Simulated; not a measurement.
# Si2Lu2Au2, r2SCAN: a self-consistent calculation at fixed positions

Program: an electronic-structure code (development build), plane waves with its own PAW datasets. The cell is a known structure type with other elements put in, at an estimated volume. It was generated, and needn't be a real material.

## Input

Lengths are in Å, energies in eV and positions fractional. Keys for the starting density, mixing and convergence are left out.

```yaml
crystal:
  lattice:
    - [4.354844, 0.0, 0.0]
    - [-2.177422, 3.771409, 0.0]
    - [0.0, 0.0, 7.076982]
  atoms:
    - { symbol: Si, position: [0.3333, 0.6667, 0.2886] }
    - { symbol: Si, position: [0.6666, 0.3333, 0.7886] }
    - { symbol: Lu, position: [0.0, 0.0, 0.9941] }
    - { symbol: Lu, position: [0.0, 0.0, 0.4941] }
    - { symbol: Au, position: [0.3333, 0.6667, 0.7] }
    - { symbol: Au, position: [0.6666, 0.3333, 0.2] }
kpoints:
  mp_grid: { grid: [5, 5, 3], shift: [0.0, 0.0, 0.0] }
magnetization:
  spin_polarized: false
scf:
  occupations: { method: fermi_dirac }
  lower_state_search: "off"
hamiltonian:
  pseudopotentials: { kind: paw }
  xc: r2scan
basis:
  ecutwfc: 500
```

## Result

- Free energy: -57097.4801 eV per cell, -9516.2467 eV per atom (its zero depends on the PAW datasets)
- Energy extrapolated to zero smearing: -57097.4642 eV per cell
- Valence electrons: 96
- k-points at the start of the run: 24
- Spin: not polarised

Electrons near each atom are the smooth valence density's integral over a sphere (radii in Å: Si 1.40, Lu 1.40, Au 1.40). The spheres may overlap, only waves up to 11 Å⁻¹ are summed, and the values aren't ionic charges.

| Atom | Electrons |
|---|---|
| Si 1 | 3.42 |
| Si 2 | 3.42 |
| Lu 3 | 22.88 |
| Lu 4 | 22.88 |
| Au 5 | 18.09 |
| Au 6 | 18.09 |

Long-wave Fourier components of the smooth valence density, as the integral over the cell of the density times exp(-iG·r), in electrons:

| h k l | d, Å | Re | Im |
|---|---|---|---|
| 0 1 0 | 3.771 | 22.8 | 0.00 |
| 1 0 0 | 3.771 | 22.8 | -0.01 |
| 1 -1 0 | 3.771 | 22.8 | -0.01 |
| 0 0 2 | 3.538 | 13.0 | -11.3 |
| 0 1 1 | 3.328 | -18.7 | -7.47 |
| 0 1 -1 | 3.328 | 18.7 | -7.47 |
| 1 0 1 | 3.328 | 18.7 | 7.48 |
| 1 0 -1 | 3.328 | -18.7 | 7.47 |
| 1 -1 1 | 3.328 | -18.7 | -7.48 |
| 1 -1 -1 | 3.328 | 18.7 | -7.47 |
| 0 1 2 | 2.580 | 39.7 | 7.87 |
| 0 1 -2 | 2.580 | 39.7 | -7.87 |
| 1 0 2 | 2.580 | 39.7 | 7.88 |
| 1 0 -2 | 2.580 | 39.7 | -7.87 |

This state isn't known to be the ground state.
